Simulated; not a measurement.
# GeCdAg, PBEsol: a self-consistent calculation at fixed positions

Program: an electronic-structure code (development build), plane waves with its own PAW datasets. The cell is a known structure type with other elements put in, at an estimated volume, with no exact symmetry. It was generated, and needn't be a real material.

## Input

Lengths are in Å, energies in eV and positions fractional. Keys for the starting density, mixing and convergence are left out.

```yaml
crystal:
  lattice:
    - [0.01635758, 2.90509563, 2.89875441]
    - [2.92230078, -0.00354876, 2.91866074]
    - [2.91159633, 2.91429652, 0.00715669]
  atoms:
    - { symbol: Ge, position: [0.006489, 0.964316, 0.009574] }
    - { symbol: Cd, position: [0.484854, 0.493323, 0.508014] }
    - { symbol: Ag, position: [0.258456, 0.254889, 0.252288] }
kpoints:
  mp_grid: { grid: [5, 5, 5], shift: [0.0, 0.5, 0.5] }
magnetization:
  spin_polarized: false
scf:
  occupations: { method: fermi_dirac }
  lower_state_search: "off"
hamiltonian:
  pseudopotentials: { kind: paw }
  xc: pbesol
basis:
  ecutwfc: 420
```

## Result

- Free energy: -19958.1837 eV per cell, -6652.7279 eV per atom (its zero depends on the PAW datasets)
- Energy extrapolated to zero smearing: -19958.1670 eV per cell
- Valence electrons: 53
- k-points at the start of the run: 63
- Spin: not polarised

Electrons near each atom are the smooth valence density's integral over a sphere (radii in Å: Ge 1.40, Cd 1.40, Ag 1.40). The spheres may overlap, only waves up to 11 Å⁻¹ are summed, and the values aren't ionic charges.

| Atom | Electrons |
|---|---|
| Ge 1 | 13.19 |
| Cd 2 | 19.15 |
| Ag 3 | 18.75 |

Long-wave Fourier components of the smooth valence density, as its integral over the cell times exp(-iG·r), in electrons:

| h k l | d, Å | Re | Im |
|---|---|---|---|
| 0 1 0 | 3.372 | -4.83 | -11.9 |
| 1 1 1 | 3.366 | -2.83 | 13.5 |
| 0 0 1 | 3.355 | -4.33 | -13.4 |
| 1 0 0 | 3.341 | -4.79 | -15.3 |
| 1 0 1 | 2.911 | 10.3 | 0.47 |
| 0 1 1 | 2.909 | 10.2 | 2.00 |
| 1 1 0 | 2.905 | 10.1 | 4.57 |
| 1 2 1 | 2.065 | 25.0 | 2.65 |
| 0 1 -1 | 2.061 | 25.3 | 2.82 |
| 1 1 2 | 2.060 | 25.5 | -0.15 |
| 1 -1 0 | 2.056 | 25.2 | -1.62 |
| 2 1 1 | 2.052 | 25.2 | 1.04 |
| 1 0 -1 | 2.046 | 25.3 | 1.19 |
| 1 2 2 | 1.759 | -2.42 | -5.45 |

This state isn't known to be the ground state.
